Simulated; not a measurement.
# CoCaO2, r2SCAN: a self-consistent calculation at fixed positions

Program: an electronic-structure code (development build), plane waves with its own PAW datasets. The cell is a known structure type with other elements put in, then strained and with its atoms displaced. It was generated, and needn't be a real material.

## Input

Lengths are in Å, energies in eV and positions fractional. Keys for the starting density, mixing and convergence are left out.

```yaml
crystal:
  lattice:
    - [1.537738, 2.687595, -0.026486]
    - [-1.544801, 2.691672, -0.018514]
    - [-0.012166, -1.840406, 5.65921]
  atoms:
    - { symbol: Co, position: [0.466718, 0.498979, 0.473365] }
    - { symbol: Ca, position: [0.986278, 0.027531, 0.983322] }
    - { symbol: O, position: [0.256747, 0.273924, 0.709806] }
    - { symbol: O, position: [0.642149, 0.719513, 0.304591] }
kpoints:
  mp_grid: { grid: [7, 7, 3], shift: [0.5, 0.5, 0.0] }
magnetization:
  spin_polarized: false
scf:
  occupations: { method: fermi_dirac }
  lower_state_search: "off"
hamiltonian:
  pseudopotentials: { kind: paw }
  xc: r2scan
basis:
  ecutwfc: 500
```

## Result

- Free energy: -8090.6502 eV per cell, -2022.6625 eV per atom (its zero depends on the PAW datasets)
- Energy extrapolated to zero smearing: -8090.5717 eV per cell
- Valence electrons: 39
- k-points at the start of the run: 74
- Spin: not polarised

Electrons near each atom are the smooth valence density's integral over a sphere (radii in Å: Co 1.39, Ca 1.40, O 0.95). The spheres may overlap, only waves up to 11 Å⁻¹ are summed, and the values aren't ionic charges.

| Atom | Electrons |
|---|---|
| Co 1 | 17.18 |
| Ca 2 | 8.70 |
| O 3 | 5.68 |
| O 4 | 5.78 |

Long-wave Fourier components of the smooth valence density, as the integral over the cell of the density times exp(-iG·r), in electrons:

| h k l | d, Å | Re | Im |
|---|---|---|---|
| 0 0 1 | 5.644 | -10.4 | -1.52 |
| 0 0 2 | 2.822 | 9.37 | 5.78 |
| 1 1 -1 | 2.663 | -1.05 | 0.75 |
| 0 1 0 | 2.643 | -8.17 | -1.01 |
| 1 0 0 | 2.634 | -9.17 | -2.94 |
| 1 0 -1 | 2.557 | 10.4 | -1.90 |
| 0 1 -1 | 2.556 | 8.89 | -3.69 |
| 1 1 0 | 2.551 | 9.63 | -0.25 |
| 1 1 -2 | 2.287 | 17.7 | -1.20 |
| 0 1 1 | 2.259 | 21.6 | 1.36 |
| 1 0 1 | 2.246 | 20.6 | 6.52 |
| 1 0 -2 | 2.111 | -1.32 | 2.90 |
| 0 1 -2 | 2.104 | -1.54 | 2.31 |
| 1 1 1 | 2.089 | -6.93 | -4.14 |

This state isn't known to be the ground state. Spin polarisation was switched off, and a magnetic state may lie much lower.
